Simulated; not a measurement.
# Sb4K4O7Nd2, PBE: a self-consistent calculation at fixed positions

Program: an electronic-structure code (development build), plane waves with its own PAW datasets. The system is an isolated atom, molecule or cluster in a periodic box.

## Input

Lengths are in Å, energies in eV and positions fractional. Keys for the starting density, mixing and convergence are left out.

```yaml
crystal:
  lattice:
    - [19.354838, 0.0, 0.0]
    - [0.0, 19.354838, 0.0]
    - [0.0, 0.0, 19.354838]
  atoms:
    - { symbol: Sb, position: [0.617796071, 0.394785866, 0.418775348] }
    - { symbol: K, position: [0.336165812, 0.394785866, 0.54863374] }
    - { symbol: O, position: [0.513029647, 0.394785866, 0.384744646] }
    - { symbol: O, position: [0.464935027, 0.394785866, 0.608348922] }
    - { symbol: Nd, position: [0.445575049, 0.5, 0.684072742] }
    - { symbol: Sb, position: [0.617796071, 0.605214134, 0.418775348] }
    - { symbol: K, position: [0.5, 0.5, 0.5] }
    - { symbol: K, position: [0.336165812, 0.605214134, 0.54863374] }
    - { symbol: O, position: [0.513029647, 0.605214134, 0.384744646] }
    - { symbol: O, position: [0.62043229, 0.5, 0.409627555] }
    - { symbol: O, position: [0.371230786, 0.5, 0.440284818] }
    - { symbol: O, position: [0.464935027, 0.605214134, 0.608348922] }
    - { symbol: Nd, position: [0.547153476, 0.5, 0.304181005] }
    - { symbol: Sb, position: [0.570611959, 0.394785866, 0.629858392] }
    - { symbol: K, position: [0.68840803, 0.5, 0.54863374] }
    - { symbol: O, position: [0.56797574, 0.5, 0.639006185] }
    - { symbol: Sb, position: [0.570611959, 0.605214134, 0.629858392] }
kpoints:
  mp_grid: { grid: [1, 1, 1], shift: [0.0, 0.0, 0.0] }
magnetization:
  spin_polarized: false
scf:
  occupations: { method: fermi_dirac }
  lower_state_search: "off"
hamiltonian:
  pseudopotentials: { kind: paw }
  xc: pbe
basis:
  ecutwfc: 420
```

## Result

- Free energy: -50713.1714 eV per cell, -2983.1277 eV per atom (its zero depends on the PAW datasets)
- Energy extrapolated to zero smearing: -50712.2824 eV per cell
- Valence electrons: 166
- k-points at the start of the run: 1
- Spin: not polarised

Electrons near each atom are the smooth valence density's integral over a sphere (radii in Å: Sb 1.40, K 1.40, O 0.95, Nd 1.40). The spheres may overlap, only waves up to 11 Å⁻¹ are summed, and the values aren't ionic charges.

| Atom | Electrons |
|---|---|
| Sb 1 | 13.11 |
| K 2 | 7.80 |
| O 3 | 5.46 |
| O 4 | 5.54 |
| Nd 5 | 11.50 |
| Sb 6 | 13.11 |
| K 7 | 7.87 |
| K 8 | 7.80 |
| O 9 | 5.46 |
| O 10 | 5.70 |
| O 11 | 5.32 |
| O 12 | 5.54 |
| Nd 13 | 11.50 |
| Sb 14 | 13.13 |
| K 15 | 7.83 |
| O 16 | 5.70 |
| Sb 17 | 13.13 |

Long-wave Fourier components of the smooth valence density, as its integral over the cell times exp(-iG·r), in electrons:

| h k l | d, Å | Re | Im |
|---|---|---|---|
| 0 0 1 | 19.355 | -123 | 13.2 |
| 0 1 0 | 19.355 | -142 | 0.00 |
| 1 0 0 | 19.355 | -133 | 25.6 |
| 0 1 1 | 13.686 | 104 | -10.6 |
| 0 1 -1 | 13.686 | 104 | 10.6 |
| 1 0 1 | 13.686 | 107 | -29.9 |
| 1 0 -1 | 13.686 | 84.5 | -6.70 |
| 1 1 0 | 13.686 | 114 | -21.7 |
| 1 -1 0 | 13.686 | 114 | -21.7 |
| 1 1 1 | 11.175 | -90.6 | 24.9 |
| 1 1 -1 | 11.175 | -71.8 | 6.53 |
| 1 -1 1 | 11.175 | -90.6 | 24.9 |
| 1 -1 -1 | 11.175 | -71.8 | 6.53 |
| 0 0 2 | 9.677 | 32.8 | -15.1 |

This state isn't known to be the ground state.
